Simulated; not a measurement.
# F6NaMnRb2, a composed functional: a self-consistent calculation at fixed positions

Program: an electronic-structure code (development build), plane waves with its own PAW datasets. The cell is a known structure type with other elements put in, then strained and with its atoms displaced. It was generated, and needn't be a real material.

## Input

Lengths are in Å, energies in eV and positions fractional. Keys for the starting density, mixing and convergence are left out.

```yaml
crystal:
  lattice:
    - [0.023517, 4.407069, 4.419871]
    - [4.428117, -0.007729, 4.451117]
    - [4.456356, 4.466555, -0.035968]
  atoms:
    - { symbol: F, position: [0.777459, 0.237667, 0.208736] }
    - { symbol: F, position: [0.19474, 0.79761, 0.213345] }
    - { symbol: F, position: [0.204143, 0.781557, 0.797989] }
    - { symbol: F, position: [0.791252, 0.205828, 0.833269] }
    - { symbol: F, position: [0.191761, 0.205813, 0.79187] }
    - { symbol: F, position: [0.785593, 0.769096, 0.193268] }
    - { symbol: Na, position: [0.496269, 0.478177, 0.509505] }
    - { symbol: Mn, position: [0.97692, 0.024918, 0.006253] }
    - { symbol: Rb, position: [0.277195, 0.237142, 0.240086] }
    - { symbol: Rb, position: [0.747118, 0.753013, 0.763094] }
kpoints:
  mp_grid: { grid: [4, 4, 4], shift: [0.5, 0.0, 0.5] }
magnetization:
  spin_polarized: false
scf:
  occupations: { method: fermi_dirac }
  lower_state_search: "off"
hamiltonian:
  pseudopotentials: { kind: paw }
  xc: { exchange: { b88: 0.49, slater: 0.51 }, correlation: lda }
basis:
  ecutwfc: 420
```

## Result

- Free energy: -16703.4035 eV per cell, -1670.3404 eV per atom (its zero depends on the PAW datasets)
- Energy extrapolated to zero smearing: -16703.2192 eV per cell
- Valence electrons: 84
- k-points at the start of the run: 32
- Spin: not polarised

Electrons near each atom are the smooth valence density's integral over a sphere (radii in Å: F 0.96, Na 1.40, Mn 1.40, Rb 1.40). The spheres may overlap, only waves up to 11 Å⁻¹ are summed, and the values aren't ionic charges.

| Atom | Electrons |
|---|---|
| F 1 | 6.73 |
| F 2 | 6.71 |
| F 3 | 6.68 |
| F 4 | 6.88 |
| F 5 | 6.75 |
| F 6 | 6.68 |
| Na 7 | 8.15 |
| Mn 8 | 16.87 |
| Rb 9 | 7.44 |
| Rb 10 | 7.44 |

Long-wave Fourier components of the smooth valence density, as the integral over the cell of the density times exp(-iG·r), in electrons:

| h k l | d, Å | Re | Im |
|---|---|---|---|
| 0 0 1 | 5.176 | 18.4 | -0.76 |
| 0 1 0 | 5.132 | 13.7 | -2.75 |
| 1 1 1 | 5.121 | 14.4 | -1.55 |
| 1 0 0 | 5.085 | 14.3 | 2.28 |
| 1 1 0 | 4.453 | 21.9 | 0.31 |
| 1 0 1 | 4.440 | 23.2 | 5.03 |
| 0 1 1 | 4.430 | 20.9 | -1.48 |
| 0 1 -1 | 3.168 | 18.5 | -1.51 |
| 1 1 2 | 3.155 | 19.0 | 4.02 |
| 1 0 -1 | 3.142 | 17.6 | 3.03 |
| 1 2 1 | 3.139 | 16.0 | -4.15 |
| 2 1 1 | 3.121 | 18.7 | -1.02 |
| 1 -1 0 | 3.118 | 16.7 | -0.43 |
| 1 1 -1 | 2.698 | 2.49 | -1.12 |

This state isn't known to be the ground state. Spin polarisation was switched off, and a magnetic state may lie much lower.
